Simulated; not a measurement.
# O4Br2Fe2Bi2Si, r2SCAN: a self-consistent calculation at fixed positions

Program: an electronic-structure code (development build), plane waves with its own PAW datasets. The cell is a crystal's, with a point defect. It was generated, and needn't be a real material.

## Input

Lengths are in Å, energies in eV and positions fractional. Keys for the starting density, mixing and convergence are left out.

```yaml
crystal:
  lattice:
    - [7.757494, -0.059186, 0.008006]
    - [-0.03229, 4.242574, -0.003242]
    - [-1.23188, 0.004796, 5.931897]
  atoms:
    - { symbol: O, position: [0.874017, 0.213121, 0.52276] }
    - { symbol: O, position: [0.145471, 0.7441, 0.452908] }
    - { symbol: O, position: [0.405878, 0.25553, 0.564826] }
    - { symbol: O, position: [0.585158, 0.715686, 0.434905] }
    - { symbol: Br, position: [0.815999, 0.743404, 0.048434] }
    - { symbol: Br, position: [0.177642, 0.230616, 0.992048] }
    - { symbol: Fe, position: [0.922385, 0.755283, 0.669191] }
    - { symbol: Fe, position: [0.086614, 0.246286, 0.307629] }
    - { symbol: Bi, position: [0.60093, 0.237389, 0.305265] }
    - { symbol: Bi, position: [0.375429, 0.691493, 0.657512] }
    - { symbol: Si, position: [0.284457, 0.764362, 0.215808] }
kpoints:
  mp_grid: { grid: [3, 4, 3], shift: [0.0, 0.5, 0.5] }
magnetization:
  spin_polarized: false
scf:
  occupations: { method: gaussian, width: 0.2024 }
  lower_state_search: "off"
hamiltonian:
  pseudopotentials: { kind: paw }
  xc: r2scan
basis:
  ecutwfc: 500
```

## Result

- Free energy: -42281.5180 eV per cell, -3843.7744 eV per atom (its zero depends on the PAW datasets)
- Energy extrapolated to zero smearing: -42281.4167 eV per cell
- Valence electrons: 104
- k-points at the start of the run: 18
- Spin: not polarised

Electrons near each atom are the smooth valence density's integral over a sphere (radii in Å: O 0.95, Br 1.40, Fe 1.40, Bi 1.40, Si 1.40). The spheres may overlap, only waves up to 11 Å⁻¹ are summed, and the values aren't ionic charges.

| Atom | Electrons |
|---|---|
| O 1 | 5.55 |
| O 2 | 5.76 |
| O 3 | 5.73 |
| O 4 | 5.66 |
| Br 5 | 6.10 |
| Br 6 | 6.37 |
| Fe 7 | 14.98 |
| Fe 8 | 15.51 |
| Bi 9 | 12.65 |
| Bi 10 | 13.16 |
| Si 11 | 3.39 |

Long-wave Fourier components of the smooth valence density, as its integral over the cell times exp(-iG·r), in electrons:

| h k l | d, Å | Re | Im |
|---|---|---|---|
| 1 0 0 | 7.596 | 8.34 | -5.88 |
| 0 0 1 | 5.933 | -32.7 | -7.10 |
| 1 0 -1 | 5.216 | 2.64 | 0.33 |
| 1 0 1 | 4.275 | 2.29 | 2.27 |
| 0 1 0 | 4.242 | -1.85 | 1.35 |
| 2 0 0 | 3.798 | 12.2 | 0.86 |
| 1 -1 0 | 3.728 | 8.31 | 2.05 |
| 1 1 0 | 3.680 | 0.23 | 3.33 |
| 2 0 -1 | 3.541 | 25.2 | -4.14 |
| 0 1 -1 | 3.453 | 30.7 | 0.02 |
| 0 1 1 | 3.448 | -27.3 | -5.42 |
| 1 -1 -1 | 3.306 | -2.15 | -4.45 |
| 1 1 -1 | 3.276 | 1.05 | -4.97 |
| 1 -1 1 | 3.026 | 11.3 | 0.44 |

This state isn't known to be the ground state.
